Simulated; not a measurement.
# LaSi6, PBE: a self-consistent calculation at fixed positions

Program: an electronic-structure code (development build), plane waves with its own PAW datasets. The cell is a known structure type with other elements put in, at an estimated volume. It was generated, and needn't be a real material.

## Input

Lengths are in Å, energies in eV and positions fractional. Keys for the starting density, mixing and convergence are left out.

```yaml
crystal:
  lattice:
    - [4.983481, 0.0, 0.0]
    - [0.0, 4.983481, 0.0]
    - [0.0, 0.0, 4.983481]
  atoms:
    - { symbol: La, position: [0.0, 0.0, 0.0] }
    - { symbol: Si, position: [0.1975, 0.5, 0.5] }
    - { symbol: Si, position: [0.5, 0.1975, 0.5] }
    - { symbol: Si, position: [0.8025, 0.5, 0.5] }
    - { symbol: Si, position: [0.5, 0.8025, 0.5] }
    - { symbol: Si, position: [0.5, 0.5, 0.1975] }
    - { symbol: Si, position: [0.5, 0.5, 0.8025] }
kpoints:
  mp_grid: { grid: [4, 4, 4], shift: [0.5, 0.5, 0.5] }
magnetization:
  spin_polarized: false
scf:
  occupations: { method: fermi_dirac }
  lower_state_search: "off"
hamiltonian:
  pseudopotentials: { kind: paw }
  xc: pbe
basis:
  ecutwfc: 420
```

## Result

- Free energy: -10053.7284 eV per cell, -1436.2469 eV per atom (its zero depends on the PAW datasets)
- Energy extrapolated to zero smearing: -10053.6668 eV per cell
- Valence electrons: 35
- k-points at the start of the run: 4
- Spin: not polarised

Electrons near each atom are the smooth valence density's integral over a sphere (radii in Å: La 1.40, Si 1.40). The spheres may overlap, only waves up to 11 Å⁻¹ are summed, and the values aren't ionic charges.

| Atom | Electrons |
|---|---|
| La 1 | 8.10 |
| Si 2 | 4.76 |
| Si 3 | 4.76 |
| Si 4 | 4.76 |
| Si 5 | 4.76 |
| Si 6 | 4.76 |
| Si 7 | 4.76 |

Long-wave Fourier components of the smooth valence density, as its integral over the cell times exp(-iG·r), in electrons:

| h k l | d, Å | Re | Im |
|---|---|---|---|
| 0 0 1 | 4.984 | -1.48 | 0.00 |
| 0 1 0 | 4.984 | -1.48 | 0.00 |
| 1 0 0 | 4.984 | -1.48 | 0.00 |
| 0 1 1 | 3.524 | 6.21 | 0.00 |
| 0 1 -1 | 3.524 | 6.21 | 0.00 |
| 1 0 1 | 3.524 | 6.21 | 0.00 |
| 1 0 -1 | 3.524 | 6.21 | 0.00 |
| 1 1 0 | 3.524 | 6.21 | 0.00 |
| 1 -1 0 | 3.524 | 6.21 | 0.00 |
| 1 1 1 | 2.877 | 5.49 | 0.00 |
| 1 1 -1 | 2.877 | 5.49 | 0.00 |
| 1 -1 1 | 2.877 | 5.49 | 0.00 |
| 1 -1 -1 | 2.877 | 5.49 | 0.00 |
| 0 0 2 | 2.492 | 4.42 | 0.00 |

This state isn't known to be the ground state.
